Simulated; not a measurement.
# YCl6LiCs2, RPBE: a self-consistent calculation at fixed positions

Program: an electronic-structure code (development build), plane waves with its own PAW datasets. The cell matches entry 4344486 of the Crystallography Open Database, at 1.040 times its volume per atom.

## Input

Lengths are in Å, energies in eV and positions fractional. Keys for the starting density, mixing and convergence are left out.

```yaml
crystal:
  lattice:
    - [0.0, 5.311087, 5.311087]
    - [5.311087, 0.0, 5.311087]
    - [5.311087, 5.311087, 0.0]
  atoms:
    - { symbol: "Y", position: [0.0, 0.0, 0.0] }
    - { symbol: Cl, position: [0.74954, 0.25046, 0.25046] }
    - { symbol: Cl, position: [0.25046, 0.74954, 0.25046] }
    - { symbol: Cl, position: [0.25046, 0.74954, 0.74954] }
    - { symbol: Cl, position: [0.74954, 0.25046, 0.74954] }
    - { symbol: Cl, position: [0.25046, 0.25046, 0.74954] }
    - { symbol: Cl, position: [0.74954, 0.74954, 0.25046] }
    - { symbol: Li, position: [0.5, 0.5, 0.5] }
    - { symbol: Cs, position: [0.25, 0.25, 0.25] }
    - { symbol: Cs, position: [0.75, 0.75, 0.75] }
kpoints:
  mp_grid: { grid: [3, 3, 3], shift: [0.0, 0.0, 0.0] }
magnetization:
  spin_polarized: false
scf:
  occupations: { method: cold, width: 0.0902 }
  lower_state_search: "off"
hamiltonian:
  pseudopotentials: { kind: paw }
  xc: rpbe
basis:
  ecutwfc: 420
```

## Result

- Free energy: -21942.5413 eV per cell, -2194.2541 eV per atom (its zero depends on the PAW datasets)
- Energy extrapolated to zero smearing: -21942.5413 eV per cell
- Valence electrons: 74
- k-points at the start of the run: 4
- Spin: not polarised

Electrons near each atom are the smooth valence density's integral over a sphere (radii in Å: Y 1.40, Cl 1.28, Li 1.40, Cs 1.40). The spheres may overlap, only waves up to 11 Å⁻¹ are summed, and the values aren't ionic charges.

| Atom | Electrons |
|---|---|
| Y 1 | 8.78 |
| Cl 2 | 6.26 |
| Cl 3 | 6.26 |
| Cl 4 | 6.26 |
| Cl 5 | 6.26 |
| Cl 6 | 6.26 |
| Cl 7 | 6.26 |
| Li 8 | 2.45 |
| Cs 9 | 6.70 |
| Cs 10 | 6.70 |

Long-wave Fourier components of the smooth valence density, as its integral over the cell times exp(-iG·r), in electrons:

| h k l | d, Å | Re | Im |
|---|---|---|---|
| 0 0 1 | 6.133 | 6.13 | 0.00 |
| 0 1 0 | 6.133 | 6.13 | 0.00 |
| 1 0 0 | 6.133 | 6.13 | 0.00 |
| 1 1 1 | 6.133 | 6.13 | 0.00 |
| 0 1 1 | 5.311 | 9.73 | 0.00 |
| 1 0 1 | 5.311 | 9.73 | 0.00 |
| 1 1 0 | 5.311 | 9.73 | 0.00 |
| 0 1 -1 | 3.756 | 7.82 | 0.00 |
| 1 0 -1 | 3.756 | 7.82 | 0.00 |
| 1 1 2 | 3.756 | 7.82 | 0.00 |
| 1 2 1 | 3.756 | 7.82 | 0.00 |
| 1 -1 0 | 3.756 | 7.82 | 0.00 |
| 2 1 1 | 3.756 | 7.82 | 0.00 |
| 0 1 2 | 3.203 | 3.75 | 0.00 |

This state isn't known to be the ground state.
